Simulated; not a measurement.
# Pt5, a composed functional: a self-consistent calculation at fixed positions

Program: an electronic-structure code (development build), plane waves with its own PAW datasets. The cell is a crystal's, with a point defect. It was generated, and needn't be a real material.

## Input

Lengths are in Å, energies in eV and positions fractional. Keys for the starting density, mixing and convergence are left out.

```yaml
crystal:
  lattice:
    - [5.559254, 0.221835, -0.010611]
    - [-2.587512, 4.600833, 0.044019]
    - [-0.00858, 0.036146, 4.46108]
  atoms:
    - { symbol: Pt, position: [0.566064, 0.043152, 0.482183] }
    - { symbol: Pt, position: [0.574945, 0.538969, 0.555163] }
    - { symbol: Pt, position: [0.931369, 0.457331, 0.483788] }
    - { symbol: Pt, position: [0.381072, 0.749133, 0.057332] }
    - { symbol: Pt, position: [0.692099, 0.322048, 0.969405] }
kpoints:
  mp_grid: { grid: [4, 4, 4], shift: [0.5, 0.5, 0.0] }
magnetization:
  spin_polarized: false
scf:
  occupations: { method: fermi_dirac }
  lower_state_search: "off"
hamiltonian:
  pseudopotentials: { kind: paw }
  xc: { exchange: r2scan, correlation: pbe }
basis:
  ecutwfc: 500
```

## Result

- Free energy: -62667.4428 eV per cell, -12533.4886 eV per atom (its zero depends on the PAW datasets)
- Energy extrapolated to zero smearing: -62667.3509 eV per cell
- Valence electrons: 90
- k-points at the start of the run: 32
- Spin: not polarised

Electrons near each atom are the smooth valence density's integral over a sphere (radii in Å: Pt 1.40). The spheres may overlap, only waves up to 11 Å⁻¹ are summed, and the values aren't ionic charges.

| Atom | Electrons |
|---|---|
| Pt 1 | 17.52 |
| Pt 2 | 17.29 |
| Pt 3 | 17.55 |
| Pt 4 | 16.89 |
| Pt 5 | 17.24 |

Long-wave Fourier components of the smooth valence density, as its integral over the cell times exp(-iG·r), in electrons:

| h k l | d, Å | Re | Im |
|---|---|---|---|
| 1 0 0 | 4.954 | -29.3 | 22.5 |
| 0 1 0 | 4.700 | -20.3 | -2.74 |
| 1 -1 0 | 4.616 | -33.7 | -3.40 |
| 0 0 1 | 4.461 | -14.1 | -0.50 |
| 1 0 1 | 3.322 | -8.07 | -12.6 |
| 1 0 -1 | 3.308 | 3.52 | -10.2 |
| 0 1 1 | 3.263 | 10.1 | -0.70 |
| 1 -1 -1 | 3.227 | -8.53 | -5.06 |
| 0 1 -1 | 3.209 | 0.95 | 8.99 |
| 1 -1 1 | 3.188 | 2.48 | 9.83 |
| 1 1 0 | 2.827 | 9.13 | -15.3 |
| 2 -1 0 | 2.773 | 11.7 | -9.19 |
| 1 -2 0 | 2.638 | 6.63 | 1.23 |
| 2 0 0 | 2.477 | 10.9 | -3.84 |

This state isn't known to be the ground state.
